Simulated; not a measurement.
# DyOs, r2SCAN: a self-consistent calculation at fixed positions

Program: an electronic-structure code (development build), plane waves with its own PAW datasets. The cell is a known structure type with other elements put in, at an estimated volume. It was generated, and needn't be a real material.

## Input

Lengths are in Å, energies in eV and positions fractional. Keys for the starting density, mixing and convergence are left out.

```yaml
crystal:
  lattice:
    - [0.0, 2.786991, 2.786991]
    - [2.786991, 0.0, 2.786991]
    - [2.786991, 2.786991, 0.0]
  atoms:
    - { symbol: Dy, position: [0.0, 0.0, 0.0] }
    - { symbol: Os, position: [0.5, 0.5, 0.5] }
kpoints:
  mp_grid: { grid: [6, 6, 6], shift: [0.0, 0.0, 0.0] }
magnetization:
  spin_polarized: false
scf:
  occupations: { method: fermi_dirac }
  lower_state_search: "off"
hamiltonian:
  pseudopotentials: { kind: paw }
  xc: r2scan
basis:
  ecutwfc: 500
```

## Result

- Free energy: -22009.2065 eV per cell, -11004.6033 eV per atom (its zero depends on the PAW datasets)
- Energy extrapolated to zero smearing: -22009.0604 eV per cell
- Valence electrons: 36
- k-points at the start of the run: 16
- Spin: not polarised

Electrons near each atom are the smooth valence density's integral over a sphere (radii in Å: Dy 1.40, Os 1.40). The spheres may overlap, only waves up to 11 Å⁻¹ are summed, and the values aren't ionic charges.

| Atom | Electrons |
|---|---|
| Dy 1 | 18.12 |
| Os 2 | 14.88 |

Long-wave Fourier components of the smooth valence density, as its integral over the cell times exp(-iG·r), in electrons:

| h k l | d, Å | Re | Im |
|---|---|---|---|
| 0 0 1 | 3.218 | 3.44 | 0.00 |
| 0 1 0 | 3.218 | 3.44 | 0.00 |
| 1 0 0 | 3.218 | 3.44 | 0.00 |
| 1 1 1 | 3.218 | 3.44 | 0.00 |
| 0 1 1 | 2.787 | 20.3 | 0.00 |
| 1 0 1 | 2.787 | 20.3 | 0.00 |
| 1 1 0 | 2.787 | 20.3 | 0.00 |
| 0 1 -1 | 1.971 | 13.4 | 0.00 |
| 1 0 -1 | 1.971 | 13.4 | 0.00 |
| 1 1 2 | 1.971 | 13.4 | 0.00 |
| 1 2 1 | 1.971 | 13.4 | 0.00 |
| 1 -1 0 | 1.971 | 13.4 | 0.00 |
| 2 1 1 | 1.971 | 13.4 | 0.00 |
| 0 1 2 | 1.681 | 3.15 | 0.00 |

A later search on this cell and these settings reached a state 158 meV per atom lower, so the state above isn't the ground state.
